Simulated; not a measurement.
# AlBr4, r2SCAN: a self-consistent calculation at fixed positions

Program: an electronic-structure code (development build), plane waves with its own PAW datasets. The system is an isolated atom, molecule or cluster in a periodic box.

## Input

Lengths are in Å, energies in eV and positions fractional. Keys for the starting density, mixing and convergence are left out.

```yaml
crystal:
  lattice:
    - [10.593925, 0.0, 0.0]
    - [0.0, 10.593925, 0.0]
    - [0.0, 0.0, 10.593925]
  atoms:
    - { symbol: Al, position: [0.5, 0.5, 0.5] }
    - { symbol: Br, position: [0.620396937, 0.620396937, 0.620396937] }
    - { symbol: Br, position: [0.620396937, 0.379603063, 0.379603063] }
    - { symbol: Br, position: [0.379603063, 0.620396937, 0.379603063] }
    - { symbol: Br, position: [0.379603063, 0.379603063, 0.620396937] }
kpoints:
  mp_grid: { grid: [1, 1, 1], shift: [0.0, 0.0, 0.0] }
magnetization:
  spin_polarized: true
scf:
  occupations: { method: fermi_dirac, width: 0.0664 }
hamiltonian:
  pseudopotentials: { kind: paw }
  xc: r2scan
basis:
  ecutwfc: 500
```

## Result

- Free energy: -11715.6258 eV per cell, -2343.1252 eV per atom (its zero depends on the PAW datasets)
- Energy extrapolated to zero smearing: -11715.5600 eV per cell
- Valence electrons: 31
- k-points at the start of the run: 1
- Spin: collinear
- Total spin moment of the cell: about 1.0 μB

Electrons near each atom are the smooth valence density's integral over a sphere (radii in Å: Al 1.40, Br 1.40). The spheres may overlap, only waves up to 11 Å⁻¹ are summed, and the values aren't ionic charges. The spin moments are the program's own, from other spheres that don't overlap.

| Atom | Electrons | Spin moment, μB |
|---|---|---|
| Al 1 | 2.90 | -0.01 |
| Br 2 | 6.11 | 0.13 |
| Br 3 | 6.11 | 0.13 |
| Br 4 | 6.11 | 0.13 |
| Br 5 | 6.11 | 0.13 |

Long-wave Fourier components of the smooth valence density, as its integral over the cell times exp(-iG·r), in electrons:

| h k l | d, Å | Re | Im |
|---|---|---|---|
| 0 0 1 | 10.594 | -21.5 | 0.00 |
| 0 1 0 | 10.594 | -21.5 | 0.00 |
| 1 0 0 | 10.594 | -21.5 | 0.00 |
| 0 1 1 | 7.491 | 15.0 | 0.00 |
| 0 1 -1 | 7.491 | 15.0 | 0.00 |
| 1 0 1 | 7.491 | 15.0 | 0.00 |
| 1 0 -1 | 7.491 | 15.0 | 0.00 |
| 1 1 0 | 7.491 | 15.0 | 0.00 |
| 1 -1 0 | 7.491 | 15.0 | 0.00 |
| 1 1 1 | 6.116 | -10.6 | -7.26 |
| 1 1 -1 | 6.116 | -10.6 | 7.26 |
| 1 -1 1 | 6.116 | -10.6 | 7.26 |
| 1 -1 -1 | 6.116 | -10.6 | -7.26 |
| 0 0 2 | 5.297 | 2.92 | 0.00 |

This state isn't known to be the ground state.
